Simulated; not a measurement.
# Pd4Lu4Pb2, a composed functional: a self-consistent calculation at fixed positions

Program: an electronic-structure code (development build), plane waves with its own PAW datasets. The cell is a slab in vacuum. It was generated, and needn't be a real material.

## Input

Lengths are in Å, energies in eV and positions fractional. Keys for the starting density, mixing and convergence are left out.

```yaml
crystal:
  lattice:
    - [7.500173, 0.0, 0.0]
    - [0.094921, 7.471625, 0.0]
    - [0.0, 0.0, 14.770488]
  atoms:
    - { symbol: Pd, position: [0.370569, 0.859077, 0.173332] }
    - { symbol: Pd, position: [0.125969, 0.369457, 0.17713] }
    - { symbol: Pd, position: [0.635652, 0.121482, 0.176962] }
    - { symbol: Pd, position: [0.874625, 0.621415, 0.180449] }
    - { symbol: Lu, position: [0.176255, 0.659479, 0.058731] }
    - { symbol: Lu, position: [0.334926, 0.16433, 0.057008] }
    - { symbol: Lu, position: [0.835506, 0.332643, 0.06048] }
    - { symbol: Lu, position: [0.666906, 0.827984, 0.060796] }
    - { symbol: Pb, position: [0.998467, 0.995565, 0.178251] }
    - { symbol: Pb, position: [0.498486, 0.491042, 0.175865] }
kpoints:
  mp_grid: { grid: [3, 3, 1], shift: [0.0, 0.5, 0.0] }
magnetization:
  spin_polarized: false
scf:
  occupations: { method: methfessel_paxton, width: 0.0179 }
  lower_state_search: "off"
hamiltonian:
  pseudopotentials: { kind: paw }
  xc: { exchange: r2scan, correlation: pbe }
basis:
  ecutwfc: 500
```

## Result

- Free energy: -110742.5831 eV per cell, -11074.2583 eV per atom (its zero depends on the PAW datasets)
- Energy extrapolated to zero smearing: -110742.5829 eV per cell
- Valence electrons: 200
- k-points at the start of the run: 5
- Spin: not polarised

Electrons near each atom are the smooth valence density's integral over a sphere (radii in Å: Pd 1.40, Lu 1.40, Pb 1.40). The spheres may overlap, only waves up to 11 Å⁻¹ are summed, and the values aren't ionic charges.

| Atom | Electrons |
|---|---|
| Pd 1 | 17.34 |
| Pd 2 | 17.33 |
| Pd 3 | 17.31 |
| Pd 4 | 17.30 |
| Lu 5 | 22.76 |
| Lu 6 | 22.71 |
| Lu 7 | 22.75 |
| Lu 8 | 22.75 |
| Pb 9 | 12.05 |
| Pb 10 | 12.07 |

Long-wave Fourier components of the smooth valence density, as its integral over the cell times exp(-iG·r), in electrons:

| h k l | d, Å | Re | Im |
|---|---|---|---|
| 0 0 1 | 14.771 | 134 | -123 |
| 1 0 0 | 7.500 | -0.08 | -0.29 |
| 0 1 0 | 7.472 | -1.99 | 0.32 |
| 0 0 2 | 7.385 | 12.0 | -135 |
| 1 0 1 | 6.687 | -0.27 | -2.10 |
| 1 0 -1 | 6.687 | -2.22 | -0.23 |
| 0 1 1 | 6.667 | -0.58 | 1.47 |
| 0 1 -1 | 6.667 | -1.62 | -1.34 |
| 1 1 0 | 5.327 | -27.6 | -0.64 |
| 1 0 2 | 5.262 | -2.33 | -1.79 |
| 1 0 -2 | 5.262 | -2.78 | -2.92 |
| 1 -1 0 | 5.260 | -29.6 | 3.80 |
| 0 1 2 | 5.252 | 0.94 | 0.68 |
| 0 1 -2 | 5.252 | -0.35 | -1.63 |

This state isn't known to be the ground state.
